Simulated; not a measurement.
# Se8Lu4Os4, a composed functional: a self-consistent calculation at fixed positions

Program: an electronic-structure code (development build), plane waves with its own PAW datasets. The cell is a known structure type with other elements put in, then strained and with its atoms displaced. It was generated, and needn't be a real material.

## Input

Lengths are in Å, energies in eV and positions fractional. Keys for the starting density, mixing and convergence are left out.

```yaml
crystal:
  lattice:
    - [13.645393, 0.018371, 0.086212]
    - [0.005463, 4.061104, -0.056691]
    - [0.040919, -0.090491, 6.531642]
  atoms:
    - { symbol: Se, position: [0.442569, 0.24431, 0.793076] }
    - { symbol: Se, position: [0.052894, 0.732959, 0.269543] }
    - { symbol: Se, position: [0.966803, 0.270311, 0.767927] }
    - { symbol: Se, position: [0.536874, 0.819783, 0.244616] }
    - { symbol: Se, position: [0.282553, 0.307004, 0.217364] }
    - { symbol: Se, position: [0.18893, 0.726817, 0.712742] }
    - { symbol: Se, position: [0.801925, 0.235642, 0.286519] }
    - { symbol: Se, position: [0.707641, 0.8057, 0.759279] }
    - { symbol: Lu, position: [0.127248, 0.225254, 0.529445] }
    - { symbol: Lu, position: [0.370636, 0.764367, 0.062385] }
    - { symbol: Lu, position: [0.641369, 0.217836, 0.006035] }
    - { symbol: Lu, position: [0.8541, 0.696016, 0.524419] }
    - { symbol: Os, position: [0.465582, 0.228892, 0.356813] }
    - { symbol: Os, position: [0.046065, 0.800524, 0.883917] }
    - { symbol: Os, position: [0.947155, 0.274468, 0.144598] }
    - { symbol: Os, position: [0.555021, 0.813881, 0.573004] }
kpoints:
  mp_grid: { grid: [2, 5, 3], shift: [0.0, 0.0, 0.0] }
magnetization:
  spin_polarized: false
scf:
  occupations: { method: cold, width: 0.0343 }
  lower_state_search: "off"
hamiltonian:
  pseudopotentials: { kind: paw }
  xc: { exchange: r2scan, correlation: pbesol }
basis:
  ecutwfc: 500
```

## Result

- Free energy: -148541.0457 eV per cell, -9283.8154 eV per atom (its zero depends on the PAW datasets)
- Energy extrapolated to zero smearing: -148541.0454 eV per cell
- Valence electrons: 292
- k-points at the start of the run: 16
- Spin: not polarised

Electrons near each atom are the smooth valence density's integral over a sphere (radii in Å: Se 1.40, Lu 1.40, Os 1.40). The spheres may overlap, only waves up to 11 Å⁻¹ are summed, and the values aren't ionic charges.

| Atom | Electrons |
|---|---|
| Se 1 | 15.10 |
| Se 2 | 15.26 |
| Se 3 | 15.55 |
| Se 4 | 16.47 |
| Se 5 | 15.31 |
| Se 6 | 15.60 |
| Se 7 | 15.64 |
| Se 8 | 15.49 |
| Lu 9 | 23.10 |
| Lu 10 | 23.06 |
| Lu 11 | 22.90 |
| Lu 12 | 22.98 |
| Os 13 | 15.27 |
| Os 14 | 15.10 |
| Os 15 | 15.06 |
| Os 16 | 15.05 |

Long-wave Fourier components of the smooth valence density, as its integral over the cell times exp(-iG·r), in electrons:

| h k l | d, Å | Re | Im |
|---|---|---|---|
| 1 0 0 | 13.645 | 3.25 | 1.88 |
| 2 0 0 | 6.822 | 35.0 | -5.25 |
| 0 0 1 | 6.529 | -2.02 | -8.66 |
| 1 0 1 | 5.919 | -30.4 | 11.5 |
| 1 0 -1 | 5.861 | -21.8 | -20.2 |
| 2 0 1 | 4.747 | 31.0 | 3.12 |
| 2 0 -1 | 4.688 | -23.8 | 12.9 |
| 3 0 0 | 4.548 | -6.19 | -12.9 |
| 0 1 0 | 4.060 | 12.4 | -3.12 |
| 1 1 0 | 3.894 | -17.2 | 4.12 |
| 1 -1 0 | 3.888 | -19.8 | 8.79 |
| 3 0 1 | 3.754 | 95.0 | 0.21 |
| 3 0 -1 | 3.710 | 77.8 | -1.58 |
| 2 1 0 | 3.493 | 10.8 | -21.9 |

This state isn't known to be the ground state.
